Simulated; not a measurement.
# Sb4Zr4Pd3, BLYP with spin-orbit coupling: a self-consistent calculation at fixed positions

Program: an electronic-structure code (development build), plane waves with its own PAW datasets. The cell is a crystal's, with a point defect. It was generated, and needn't be a real material.

## Input

Lengths are in Å, energies in eV and positions fractional. Keys for the starting density, mixing and convergence are left out.

```yaml
crystal:
  lattice:
    - [6.875825, 0.02574, 0.077801]
    - [0.016202, 4.390726, 0.008451]
    - [0.089858, 0.015508, 8.06567]
  atoms:
    - { symbol: Sb, position: [0.253573, 0.267872, 0.115276] }
    - { symbol: Sb, position: [0.24342, 0.757989, 0.599464] }
    - { symbol: Sb, position: [0.749942, 0.231369, 0.386879] }
    - { symbol: Sb, position: [0.733745, 0.734822, 0.8781] }
    - { symbol: Zr, position: [0.508915, 0.247603, 0.692651] }
    - { symbol: Zr, position: [0.978686, 0.748769, 0.20623] }
    - { symbol: Zr, position: [0.015355, 0.23494, 0.79552] }
    - { symbol: Zr, position: [0.479158, 0.76699, 0.29527] }
    - { symbol: Pd, position: [0.640971, 0.246423, 0.068029] }
    - { symbol: Pd, position: [0.842705, 0.759838, 0.577891] }
    - { symbol: Pd, position: [0.153614, 0.243811, 0.426502] }
kpoints:
  mp_grid: { grid: [3, 4, 3], shift: [0.5, 0.0, 0.5] }
magnetization:
  noncollinear: true
  spin_orbit: true
scf:
  occupations: { method: cold, width: 0.28 }
hamiltonian:
  pseudopotentials: { kind: paw_fr }
  xc: blyp
basis:
  ecutwfc: 420
```

## Result

- Free energy: -63779.2861 eV per cell, -5798.1169 eV per atom (its zero depends on the PAW datasets)
- Energy extrapolated to zero smearing: -63779.2795 eV per cell
- Valence electrons: 162
- k-points at the start of the run: 19
- Spin: spinor wavefunctions, with every site's spin moment under 0.01 μB

Electrons near each atom are the smooth valence density's integral over a sphere (radii in Å: Sb 1.40, Zr 1.40, Pd 1.40). The spheres may overlap, only waves up to 11 Å⁻¹ are summed, and the values aren't ionic charges.

| Atom | Electrons |
|---|---|
| Sb 1 | 13.36 |
| Sb 2 | 13.40 |
| Sb 3 | 13.41 |
| Sb 4 | 13.38 |
| Zr 5 | 9.94 |
| Zr 6 | 9.94 |
| Zr 7 | 9.93 |
| Zr 8 | 9.97 |
| Pd 9 | 17.42 |
| Pd 10 | 17.48 |
| Pd 11 | 17.49 |

Long-wave Fourier components of the smooth valence density, as its integral over the cell times exp(-iG·r), in electrons:

| h k l | d, Å | Re | Im |
|---|---|---|---|
| 0 0 1 | 8.064 | -16.8 | -7.37 |
| 1 0 0 | 6.874 | 6.84 | 12.5 |
| 1 0 1 | 5.290 | -22.8 | 15.3 |
| 1 0 -1 | 5.175 | -7.16 | 7.41 |
| 0 1 0 | 4.391 | 3.10 | -14.5 |
| 0 0 2 | 4.032 | 6.63 | -11.4 |
| 0 1 1 | 3.862 | -21.0 | -13.0 |
| 0 1 -1 | 3.850 | 12.9 | -12.4 |
| 1 1 0 | 3.713 | -11.6 | 9.13 |
| 1 -1 0 | 3.688 | 12.5 | -6.70 |
| 1 0 2 | 3.513 | -10.2 | 9.94 |
| 1 0 -2 | 3.444 | 14.7 | -2.00 |
| 2 0 0 | 3.437 | -25.2 | -13.7 |
| 1 1 1 | 3.392 | -3.39 | 1.78 |

This state isn't known to be the ground state.
